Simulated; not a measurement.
# S, r2SCAN: a self-consistent calculation at fixed positions

Program: an electronic-structure code (development build), plane waves with its own PAW datasets. The system is an isolated atom, molecule or cluster in a periodic box.

## Input

Lengths are in Å, energies in eV and positions fractional. Keys for the starting density, mixing and convergence are left out.

```yaml
crystal:
  lattice:
    - [8.876749, 0.0, 0.0]
    - [0.0, 11.992896, 0.0]
    - [0.0, 0.0, 9.171467]
  atoms:
    - { symbol: S, position: [0.712008, 0.610069, 0.731997] }
kpoints:
  mp_grid: { grid: [1, 1, 1], shift: [0.0, 0.0, 0.0] }
magnetization:
  spin_polarized: false
scf:
  occupations: { method: gaussian, width: 0.0681 }
  lower_state_search: "off"
hamiltonian:
  pseudopotentials: { kind: paw }
  xc: r2scan
basis:
  ecutwfc: 500
```

## Result

- Free energy: -901.4300 eV per cell, -901.4300 eV per atom (its zero depends on the PAW datasets)
- Energy extrapolated to zero smearing: -901.3775 eV per cell
- Valence electrons: 6
- k-points at the start of the run: 1
- Spin: not polarised

Electrons near each atom are the smooth valence density's integral over a sphere (radii in Å: S 1.32). The spheres may overlap, only waves up to 11 Å⁻¹ are summed, and the values aren't ionic charges.

| Atom | Electrons |
|---|---|
| S 1 | 4.69 |

Long-wave Fourier components of the smooth valence density, as its integral over the cell times exp(-iG·r), in electrons:

| h k l | d, Å | Re | Im |
|---|---|---|---|
| 0 1 0 | 11.993 | -4.36 | 3.61 |
| 0 0 1 | 9.171 | -0.61 | 5.40 |
| 1 0 0 | 8.877 | -1.28 | 5.25 |
| 0 1 1 | 7.285 | -2.81 | -4.30 |
| 0 1 -1 | 7.285 | 3.70 | 3.56 |
| 1 1 0 | 7.135 | -2.23 | -4.59 |
| 1 -1 0 | 7.135 | 4.09 | -3.05 |
| 1 0 1 | 6.378 | -4.60 | -1.69 |
| 1 0 -1 | 6.378 | 4.86 | 0.61 |
| 0 2 0 | 5.996 | 0.89 | -4.69 |
| 1 1 1 | 5.631 | 4.37 | -1.54 |
| 1 1 -1 | 5.631 | -3.91 | 2.48 |
| 1 -1 1 | 5.631 | 2.33 | 4.00 |
| 1 -1 -1 | 5.631 | -3.17 | -3.38 |

This state isn't known to be the ground state.
